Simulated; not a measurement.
# Ru5Y, PBE: a self-consistent calculation at fixed positions

Program: an electronic-structure code (development build), plane waves with its own PAW datasets. The cell is a known structure type with other elements put in, then strained and with its atoms displaced. It was generated, and needn't be a real material.

## Input

Lengths are in Å, energies in eV and positions fractional. Keys for the starting density, mixing and convergence are left out.

```yaml
crystal:
  lattice:
    - [5.332648, 0.006261, 0.016962]
    - [-2.660902, 4.605651, -0.027677]
    - [0.013653, -0.017842, 4.302244]
  atoms:
    - { symbol: Ru, position: [0.327774, 0.661316, 0.986338] }
    - { symbol: Ru, position: [0.671861, 0.336983, 0.972663] }
    - { symbol: Ru, position: [0.46978, 0.997308, 0.46149] }
    - { symbol: Ru, position: [0.507544, 0.514423, 0.537878] }
    - { symbol: Ru, position: [0.995649, 0.516784, 0.458274] }
    - { symbol: "Y", position: [0.963358, 0.999524, 0.003101] }
kpoints:
  mp_grid: { grid: [4, 4, 4], shift: [0.5, 0.0, 0.5] }
magnetization:
  spin_polarized: false
scf:
  occupations: { method: fermi_dirac }
  lower_state_search: "off"
hamiltonian:
  pseudopotentials: { kind: paw }
  xc: pbe
basis:
  ecutwfc: 420
```

## Result

- Free energy: -33241.0491 eV per cell, -5540.1749 eV per atom (its zero depends on the PAW datasets)
- Energy extrapolated to zero smearing: -33240.8847 eV per cell
- Valence electrons: 91
- k-points at the start of the run: 32
- Spin: not polarised

Electrons near each atom are the smooth valence density's integral over a sphere (radii in Å: Ru 1.40, Y 1.40). The spheres may overlap, only waves up to 11 Å⁻¹ are summed, and the values aren't ionic charges.

| Atom | Electrons |
|---|---|
| Ru 1 | 15.28 |
| Ru 2 | 15.25 |
| Ru 3 | 15.24 |
| Ru 4 | 15.30 |
| Ru 5 | 15.27 |
| Y 6 | 8.85 |

Long-wave Fourier components of the smooth valence density, as its integral over the cell times exp(-iG·r), in electrons:

| h k l | d, Å | Re | Im |
|---|---|---|---|
| 1 0 0 | 4.620 | -17.0 | 0.31 |
| 1 -1 0 | 4.611 | -17.8 | -1.53 |
| 0 1 0 | 4.609 | -18.3 | 2.67 |
| 0 0 1 | 4.302 | -4.10 | -0.22 |
| 1 -1 1 | 3.161 | 4.67 | 9.90 |
| 0 1 -1 | 3.158 | 3.83 | 1.64 |
| 1 0 1 | 3.151 | 4.36 | -1.66 |
| 1 0 -1 | 3.147 | 6.82 | 6.22 |
| 0 1 1 | 3.132 | 5.45 | -5.65 |
| 1 -1 -1 | 3.131 | 4.82 | -1.98 |
| 2 -1 0 | 2.666 | 12.0 | 3.62 |
| 1 1 0 | 2.665 | 12.9 | -1.12 |
| 1 -2 0 | 2.659 | 12.7 | 0.40 |
| 2 0 0 | 2.310 | 16.2 | 3.93 |

This state isn't known to be the ground state.
